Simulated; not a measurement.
# P2Zn2K2, BLYP: a self-consistent calculation at fixed positions

Program: an electronic-structure code (development build), plane waves with its own PAW datasets. The cell is strained, with displaced atoms. It was generated, and needn't be a real material.

## Input

Lengths are in Å, energies in eV and positions fractional. Keys for the starting density, mixing and convergence are left out.

```yaml
crystal:
  lattice:
    - [2.010696, 3.461776, -0.00017]
    - [-2.006207, 3.459184, -0.002816]
    - [0.00656, -0.004275, 10.049246]
  atoms:
    - { symbol: P, position: [0.371186, 0.315349, 0.248541] }
    - { symbol: P, position: [0.670011, 0.678131, 0.748864] }
    - { symbol: Zn, position: [0.310754, 0.310716, 0.752052] }
    - { symbol: Zn, position: [0.670233, 0.635577, 0.250111] }
    - { symbol: K, position: [0.019654, 0.036682, 0.000488] }
    - { symbol: K, position: [0.006077, 0.023215, 0.506417] }
kpoints:
  mp_grid: { grid: [5, 5, 2], shift: [0.0, 0.5, 0.0] }
magnetization:
  spin_polarized: false
scf:
  occupations: { method: methfessel_paxton, width: 0.1771 }
  lower_state_search: "off"
hamiltonian:
  pseudopotentials: { kind: paw }
  xc: blyp
basis:
  ecutwfc: 420
```

## Result

- Free energy: -11266.1411 eV per cell, -1877.6902 eV per atom (its zero depends on the PAW datasets)
- Energy extrapolated to zero smearing: -11266.1411 eV per cell
- Valence electrons: 52
- k-points at the start of the run: 26
- Spin: not polarised

Electrons near each atom are the smooth valence density's integral over a sphere (radii in Å: P 1.39, Zn 1.40, K 1.40). The spheres may overlap, only waves up to 11 Å⁻¹ are summed, and the values aren't ionic charges.

| Atom | Electrons |
|---|---|
| P 1 | 4.70 |
| P 2 | 4.71 |
| Zn 3 | 11.57 |
| Zn 4 | 11.56 |
| K 5 | 7.88 |
| K 6 | 7.86 |

Long-wave Fourier components of the smooth valence density, as the integral over the cell of the density times exp(-iG·r), in electrons:

| h k l | d, Å | Re | Im |
|---|---|---|---|
| 0 0 1 | 10.049 | 0.16 | 0.30 |
| 0 0 2 | 5.025 | -14.1 | -0.45 |
| 1 0 0 | 3.476 | 0.71 | -0.98 |
| 0 1 0 | 3.472 | -0.22 | -3.75 |
| 1 1 0 | 3.461 | -1.09 | -4.97 |
| 0 0 3 | 3.350 | -0.30 | 0.62 |
| 1 0 1 | 3.286 | 12.2 | 1.01 |
| 1 0 -1 | 3.284 | -12.4 | -2.22 |
| 0 1 -1 | 3.283 | -10.9 | -3.25 |
| 0 1 1 | 3.280 | 10.6 | 2.05 |
| 1 1 -1 | 3.273 | 10.1 | 2.79 |
| 1 1 1 | 3.271 | -10.7 | -4.34 |
| 1 0 2 | 2.860 | 18.7 | -1.09 |
| 0 1 -2 | 2.859 | 19.2 | 0.13 |

This state isn't known to be the ground state.
